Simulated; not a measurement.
# Tl, PBE: a self-consistent calculation at fixed positions

Program: an electronic-structure code (development build), plane waves with its own PAW datasets. The system is an isolated atom, molecule or cluster in a periodic box.

## Input

Lengths are in Å, energies in eV and positions fractional. Keys for the starting density, mixing and convergence are left out.

```yaml
crystal:
  lattice:
    - [10.556715, 0.0, 0.0]
    - [0.0, 8.516479, 0.0]
    - [0.0, 0.0, 11.834723]
  atoms:
    - { symbol: Tl, position: [0.713019, 0.87194, 0.959592] }
kpoints:
  mp_grid: { grid: [1, 1, 1], shift: [0.0, 0.0, 0.0] }
magnetization:
  spin_polarized: false
scf:
  occupations: { method: fermi_dirac }
  lower_state_search: "off"
hamiltonian:
  pseudopotentials: { kind: paw }
  xc: pbe
basis:
  ecutwfc: 420
```

## Result

- Free energy: -11442.1838 eV per cell, -11442.1838 eV per atom (its zero depends on the PAW datasets)
- Energy extrapolated to zero smearing: -11442.0499 eV per cell
- Valence electrons: 13
- k-points at the start of the run: 1
- Spin: not polarised

Electrons near each atom are the smooth valence density's integral over a sphere (radii in Å: Tl 1.40). The spheres may overlap, only waves up to 11 Å⁻¹ are summed, and the values aren't ionic charges.

| Atom | Electrons |
|---|---|
| Tl 1 | 11.14 |

Long-wave Fourier components of the smooth valence density, as its integral over the cell times exp(-iG·r), in electrons:

| h k l | d, Å | Re | Im |
|---|---|---|---|
| 0 0 1 | 11.835 | 11.9 | 3.10 |
| 1 0 0 | 10.557 | -2.80 | 11.8 |
| 0 1 0 | 8.517 | 8.20 | 8.52 |
| 1 0 1 | 7.878 | -5.41 | 10.2 |
| 1 0 -1 | 7.878 | 0.25 | 11.6 |
| 0 1 1 | 6.913 | 5.52 | 9.82 |
| 0 1 -1 | 6.913 | 9.60 | 5.90 |
| 1 1 0 | 6.628 | -9.59 | 5.67 |
| 1 -1 0 | 6.628 | 6.03 | 9.36 |
| 0 0 2 | 5.917 | 9.33 | 5.19 |
| 1 1 1 | 5.783 | -10.2 | 2.94 |
| 1 1 -1 | 5.783 | -7.51 | 7.54 |
| 1 -1 1 | 5.783 | 3.33 | 10.1 |
| 1 -1 -1 | 5.783 | 7.82 | 7.21 |

This state isn't known to be the ground state.
